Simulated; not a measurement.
# BaTiO3, PBE0: a self-consistent calculation at fixed positions

Program: an electronic-structure code (development build), plane waves with its own PAW datasets. The cell matches entry 9014756 of the Crystallography Open Database, at 1.015 times its volume per atom.

## Input

Lengths are in Å, energies in eV and positions fractional. Keys for the starting density, mixing and convergence are left out.

```yaml
crystal:
  lattice:
    - [4.02448416, 0.0, 0.0]
    - [0.01039264, 4.02447411, 0.0]
    - [0.01039264, 0.01037254, 4.02445401]
  atoms:
    - { symbol: Ba, position: [0.0, 0.0, 0.0], spin: 0.0 }
    - { symbol: Ti, position: [0.486, 0.486, 0.486], spin: 1.0 }
    - { symbol: O, position: [0.5084, 0.5084, 0.0185], spin: 0.0 }
    - { symbol: O, position: [0.0185, 0.5084, 0.5084], spin: 0.0 }
    - { symbol: O, position: [0.5084, 0.0185, 0.5084], spin: 0.0 }
kpoints:
  mp_grid: { grid: [3, 3, 3], shift: [0, 0, 0] }
magnetization:
  spin_polarized: true
scf:
  occupations: { method: gaussian, width: 0.0933 }
hamiltonian:
  pseudopotentials: { kind: paw }
  xc: pbe0
basis:
  ecutwfc: 420
```

## Result

The hybrid ran on the mesh above. Its free energy and density were then corrected to a 5×5×5 mesh, by adding the change that a PBE run showed between the two meshes.

- Free energy: -10162.9861 eV per cell, -2032.5972 eV per atom (its zero depends on the PAW datasets)
- Valence electrons: 40
- k-points at the start of the run: 6
- Spin: collinear, with every site's spin moment under 0.01 μB

Electrons near each atom are the smooth valence density's integral over a sphere (radii in Å: Ba 1.40, Ti 1.40, O 0.95). The spheres may overlap, only waves up to 11 Å⁻¹ are summed, and the values aren't ionic charges.

| Atom | Electrons |
|---|---|
| Ba 1 | 7.42 |
| Ti 2 | 11.75 |
| O 3 | 5.75 |
| O 4 | 5.75 |
| O 5 | 5.75 |

Long-wave Fourier components of the smooth valence density, as its integral over the cell times exp(-iG·r), in electrons:

| h k l | d, Å | Re | Im |
|---|---|---|---|
| 1 0 0 | 4.024 | -8.48 | -0.83 |
| 0 0 1 | 4.024 | -8.48 | -0.83 |
| 0 1 0 | 4.024 | -8.48 | -0.83 |
| 1 0 1 | 2.849 | 5.49 | 2.26 |
| 0 1 1 | 2.849 | 5.49 | 2.26 |
| 1 1 0 | 2.849 | 5.49 | 2.26 |
| 0 1 -1 | 2.842 | 5.48 | 0.00 |
| 1 0 -1 | 2.842 | 5.48 | 0.00 |
| 1 -1 0 | 2.842 | 5.48 | 0.00 |
| 1 1 1 | 2.329 | 7.16 | -3.98 |
| 1 1 -1 | 2.321 | 7.18 | -1.33 |
| 1 -1 1 | 2.321 | 7.18 | -1.33 |
| 1 -1 -1 | 2.321 | 7.18 | 1.33 |
| 2 0 0 | 2.012 | 14.7 | -0.55 |

This state isn't known to be the ground state. A hybrid can settle in a wrong state on a partly filled d or f shell, so these values are doubtful.
